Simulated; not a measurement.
# La2Si4C4, r2SCAN0: a self-consistent calculation at fixed positions

Program: an electronic-structure code (development build), plane waves with its own PAW datasets. The cell is a known structure type with other elements put in, at an estimated volume. It was generated, and needn't be a real material.

## Input

Lengths are in Å, energies in eV and positions fractional. Keys for the starting density, mixing and convergence are left out.

```yaml
crystal:
  lattice:
    - [5.845507, 0.0, 0.0]
    - [0.0, 5.845507, 0.0]
    - [0.0, 0.0, 4.283711]
  atoms:
    - { symbol: La, position: [0.0, 0.0, 0.0] }
    - { symbol: La, position: [0.5, 0.5, 0.0] }
    - { symbol: Si, position: [0.3613, 0.8613, 0.5] }
    - { symbol: Si, position: [0.1387, 0.3613, 0.5] }
    - { symbol: Si, position: [0.6387, 0.1387, 0.5] }
    - { symbol: Si, position: [0.8613, 0.6387, 0.5] }
    - { symbol: C, position: [0.1601, 0.6601, 0.5] }
    - { symbol: C, position: [0.3399, 0.1601, 0.5] }
    - { symbol: C, position: [0.8399, 0.3399, 0.5] }
    - { symbol: C, position: [0.6601, 0.8399, 0.5] }
kpoints:
  mp_grid: { grid: [2, 2, 3], shift: [0, 0, 0] }
magnetization:
  spin_polarized: false
scf:
  occupations: { method: fermi_dirac }
hamiltonian:
  pseudopotentials: { kind: paw }
  xc: r2scan0
basis:
  ecutwfc: 500
```

## Result

The hybrid ran on the mesh above. Its free energy and density were then corrected to a 3×3×4 mesh, by adding the change that an r2SCAN run showed between the two meshes.

- Free energy: -16087.5545 eV per cell, -1608.7554 eV per atom (its zero depends on the PAW datasets)
- Valence electrons: 54
- k-points at the start of the run: 6
- Spin: not polarised

Electrons near each atom are the smooth valence density's integral over a sphere (radii in Å: La 1.40, Si 1.40, C 1.06). The spheres may overlap, only waves up to 11 Å⁻¹ are summed, and the values aren't ionic charges.

| Atom | Electrons |
|---|---|
| La 1 | 8.26 |
| La 2 | 8.26 |
| Si 3 | 5.26 |
| Si 4 | 5.26 |
| Si 5 | 5.26 |
| Si 6 | 5.26 |
| C 7 | 4.43 |
| C 8 | 4.43 |
| C 9 | 4.43 |
| C 10 | 4.43 |

Long-wave Fourier components of the smooth valence density, as its integral over the cell times exp(-iG·r), in electrons:

| h k l | d, Å | Re | Im |
|---|---|---|---|
| 0 0 1 | 4.284 | -8.16 | 0.00 |
| 1 1 0 | 4.133 | 5.16 | 0.00 |
| 1 -1 0 | 4.133 | 5.16 | 0.00 |
| 1 1 1 | 2.974 | 12.3 | 0.00 |
| 1 1 -1 | 2.974 | 12.3 | 0.00 |
| 1 -1 1 | 2.974 | 12.3 | 0.00 |
| 1 -1 -1 | 2.974 | 12.3 | 0.00 |
| 0 2 0 | 2.923 | 2.61 | 0.00 |
| 2 0 0 | 2.923 | 2.61 | 0.00 |
| 1 2 0 | 2.614 | -4.42 | 0.00 |
| 1 -2 0 | 2.614 | 4.42 | 0.00 |
| 2 1 0 | 2.614 | 4.42 | 0.00 |
| 2 -1 0 | 2.614 | -4.42 | 0.00 |
| 0 2 1 | 2.414 | 8.59 | 0.00 |

This state isn't known to be the ground state.
